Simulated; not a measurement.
# Br6Rh2, PBEsol with spin-orbit coupling: a self-consistent calculation at fixed positions

Program: an electronic-structure code (development build), plane waves with its own PAW datasets. The cell is a known structure type with other elements put in, at an estimated volume. It was generated, and needn't be a real material.

## Input

Lengths are in Å, energies in eV and positions fractional. Keys for the starting density, mixing and convergence are left out.

```yaml
crystal:
  lattice:
    - [3.103425, 5.372316, 0.0]
    - [3.103425, -5.372316, 0.0]
    - [2.068676, 0.0, -5.940415]
  atoms:
    - { symbol: Br, position: [0.226, 0.226, 0.781] }
    - { symbol: Br, position: [0.774, 0.774, 0.219] }
    - { symbol: Br, position: [0.425, 0.075, 0.219] }
    - { symbol: Br, position: [0.925, 0.575, 0.781] }
    - { symbol: Br, position: [0.575, 0.925, 0.781] }
    - { symbol: Br, position: [0.075, 0.425, 0.219] }
    - { symbol: Rh, position: [0.167, 0.833, 0.0] }
    - { symbol: Rh, position: [0.833, 0.167, 0.0] }
kpoints:
  mp_grid: { grid: [4, 4, 3], shift: [0.0, 0.0, 0.0] }
magnetization:
  noncollinear: true
  spin_orbit: true
scf:
  occupations: { method: fermi_dirac }
hamiltonian:
  pseudopotentials: { kind: paw_fr }
  xc: pbesol
total_charge: 1
basis:
  ecutwfc: 420
```

## Result

- Free energy: -29111.4217 eV per cell, -3638.9277 eV per atom (its zero depends on the PAW datasets)
- Energy extrapolated to zero smearing: -29111.3223 eV per cell
- Valence electrons: 75
- k-points at the start of the run: 17
- Spin: spinor wavefunctions, with every site's spin moment under 0.01 μB

Electrons near each atom are the smooth valence density's integral over a sphere (radii in Å: Br 1.40, Rh 1.40). The spheres may overlap, only waves up to 11 Å⁻¹ are summed, and the values aren't ionic charges.

| Atom | Electrons |
|---|---|
| Br 1 | 6.11 |
| Br 2 | 6.11 |
| Br 3 | 6.12 |
| Br 4 | 6.12 |
| Br 5 | 6.12 |
| Br 6 | 6.12 |
| Rh 7 | 16.55 |
| Rh 8 | 16.55 |

Long-wave Fourier components of the smooth valence density, as its integral over the cell times exp(-iG·r), in electrons:

| h k l | d, Å | Re | Im |
|---|---|---|---|
| 0 0 1 | 5.940 | 36.1 | 0.00 |
| 1 -1 0 | 5.372 | -16.3 | 0.00 |
| 0 1 0 | 5.146 | 15.6 | 0.00 |
| 1 0 0 | 5.146 | 15.6 | 0.00 |
| 0 1 1 | 4.602 | 14.5 | 0.00 |
| 1 0 1 | 4.602 | 14.5 | 0.00 |
| 1 -1 1 | 3.985 | -13.1 | 0.00 |
| 1 -1 -1 | 3.985 | -13.1 | 0.00 |
| 0 1 -1 | 3.430 | 11.2 | 0.00 |
| 1 0 -1 | 3.430 | 11.2 | 0.00 |
| 1 1 1 | 3.057 | 20.0 | 0.00 |
| 1 -2 0 | 3.056 | -20.7 | 0.00 |
| 2 -1 0 | 3.056 | -20.7 | 0.00 |
| 0 1 2 | 2.970 | 9.83 | 0.00 |

This state isn't known to be the ground state.
